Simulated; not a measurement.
# F6CdTi, PBE: a self-consistent calculation at fixed positions

Program: an electronic-structure code (development build), plane waves with its own PAW datasets. The cell is strained, with displaced atoms. It was generated, and needn't be a real material.

## Input

Lengths are in Å, energies in eV and positions fractional. Keys for the starting density, mixing and convergence are left out.

```yaml
crystal:
  lattice:
    - [5.25395, -0.073269, 0.127652]
    - [-2.690428, 4.774343, -0.076216]
    - [-2.535478, 1.603245, 4.4648]
  atoms:
    - { symbol: F, position: [0.393971, 0.971863, 0.195772] }
    - { symbol: F, position: [0.034051, 0.209885, 0.211791] }
    - { symbol: F, position: [0.790426, 0.615347, 0.224081] }
    - { symbol: F, position: [0.628942, 0.042852, 0.789398] }
    - { symbol: F, position: [0.961186, 0.786361, 0.797806] }
    - { symbol: F, position: [0.212904, 0.391156, 0.785277] }
    - { symbol: Cd, position: [0.987851, 0.99283, 0.992449] }
    - { symbol: Ti, position: [0.494844, 0.491003, 0.498676] }
kpoints:
  mp_grid: { grid: [4, 4, 4], shift: [0.0, 0.0, 0.0] }
magnetization:
  spin_polarized: false
scf:
  occupations: { method: methfessel_paxton, width: 0.034 }
  lower_state_search: "off"
hamiltonian:
  pseudopotentials: { kind: paw }
  xc: pbe
basis:
  ecutwfc: 420
```

## Result

- Free energy: -15598.7843 eV per cell, -1949.8480 eV per atom (its zero depends on the PAW datasets)
- Energy extrapolated to zero smearing: -15598.7846 eV per cell
- Valence electrons: 74
- k-points at the start of the run: 36
- Spin: not polarised

Electrons near each atom are the smooth valence density's integral over a sphere (radii in Å: F 0.96, Cd 1.40, Ti 1.40). The spheres may overlap, only waves up to 11 Å⁻¹ are summed, and the values aren't ionic charges.

| Atom | Electrons |
|---|---|
| F 1 | 6.68 |
| F 2 | 6.69 |
| F 3 | 6.73 |
| F 4 | 6.77 |
| F 5 | 6.76 |
| F 6 | 6.70 |
| Cd 7 | 20.70 |
| Ti 8 | 10.01 |

Long-wave Fourier components of the smooth valence density, as the integral over the cell of the density times exp(-iG·r), in electrons:

| h k l | d, Å | Re | Im |
|---|---|---|---|
| 0 0 1 | 4.529 | 16.8 | 0.68 |
| 0 1 0 | 4.479 | 13.1 | -0.11 |
| 1 0 0 | 4.358 | 13.3 | 1.74 |
| 1 -1 -1 | 4.335 | 12.9 | -0.02 |
| 1 -1 0 | 3.918 | 23.9 | 0.62 |
| 0 1 1 | 3.877 | 24.7 | 1.83 |
| 1 0 -1 | 3.705 | 22.9 | 0.04 |
| 1 0 1 | 2.773 | 21.2 | 1.65 |
| 0 1 -1 | 2.766 | 22.3 | 0.59 |
| 1 -2 -1 | 2.739 | 4.66 | -1.87 |
| 1 -1 -2 | 2.684 | 19.5 | -2.88 |
| 1 1 0 | 2.674 | 4.70 | 3.01 |
| 2 -1 -1 | 2.624 | 4.34 | 1.63 |
| 1 -1 1 | 2.393 | 0.18 | 0.71 |

This state isn't known to be the ground state.
